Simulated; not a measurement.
# NbFS4Li2, r2SCAN: a self-consistent calculation at fixed positions

Program: an electronic-structure code (development build), plane waves with its own PAW datasets. The cell is a known structure type with other elements put in, at an estimated volume. It was generated, and needn't be a real material.

## Input

Lengths are in Å, energies in eV and positions fractional. Keys for the starting density, mixing and convergence are left out.

```yaml
crystal:
  lattice:
    - [-3.066106, 3.066106, 3.605475]
    - [3.066106, -3.066106, 3.605475]
    - [3.066106, 3.066106, -3.605475]
  atoms:
    - { symbol: Nb, position: [0.0, 0.0, 0.0] }
    - { symbol: F, position: [0.5, 0.5, 0.0] }
    - { symbol: S, position: [0.46722, 0.46722, 0.60724] }
    - { symbol: S, position: [0.53278, 0.14002, 0.0] }
    - { symbol: S, position: [0.85998, 0.85998, 0.39276] }
    - { symbol: S, position: [0.14002, 0.53278, 0.0] }
    - { symbol: Li, position: [0.75, 0.25, 0.5] }
    - { symbol: Li, position: [0.25, 0.75, 0.5] }
kpoints:
  mp_grid: { grid: [4, 4, 4], shift: [0.0, 0.0, 0.0] }
magnetization:
  spin_polarized: false
scf:
  occupations: { method: fermi_dirac, width: 0.1292 }
  lower_state_search: "off"
hamiltonian:
  pseudopotentials: { kind: paw }
  xc: r2scan
basis:
  ecutwfc: 500
```

## Result

- Free energy: -9405.0437 eV per cell, -1175.6305 eV per atom (its zero depends on the PAW datasets)
- Energy extrapolated to zero smearing: -9404.8274 eV per cell
- Valence electrons: 50
- k-points at the start of the run: 13
- Spin: not polarised

Electrons near each atom are the smooth valence density's integral over a sphere (radii in Å: Nb 1.40, F 0.96, S 1.32, Li 1.40). The spheres may overlap, only waves up to 11 Å⁻¹ are summed, and the values aren't ionic charges.

| Atom | Electrons |
|---|---|
| Nb 1 | 10.72 |
| F 2 | 6.68 |
| S 3 | 5.21 |
| S 4 | 5.21 |
| S 5 | 5.21 |
| S 6 | 5.21 |
| Li 7 | 3.25 |
| Li 8 | 3.25 |

Long-wave Fourier components of the smooth valence density, as its integral over the cell times exp(-iG·r), in electrons:

| h k l | d, Å | Re | Im |
|---|---|---|---|
| 0 1 0 | 4.671 | 0.31 | 0.00 |
| 0 1 -1 | 4.671 | 0.31 | 0.00 |
| 1 0 0 | 4.671 | 0.31 | 0.00 |
| 1 0 -1 | 4.671 | 0.31 | 0.00 |
| 0 0 1 | 4.336 | 12.3 | 0.00 |
| 1 -1 0 | 4.336 | 12.3 | 0.00 |
| 1 1 -1 | 3.606 | 3.05 | 0.00 |
| 1 -1 1 | 3.066 | 7.43 | 0.00 |
| 1 -1 -1 | 3.066 | 7.43 | 0.00 |
| 0 2 -1 | 2.772 | 14.3 | -7.08 |
| 1 1 0 | 2.772 | 14.3 | 7.08 |
| 1 1 -2 | 2.772 | 14.3 | 7.08 |
| 2 0 -1 | 2.772 | 14.3 | -7.08 |
| 0 1 1 | 2.563 | 1.69 | -3.74 |

This state isn't known to be the ground state.
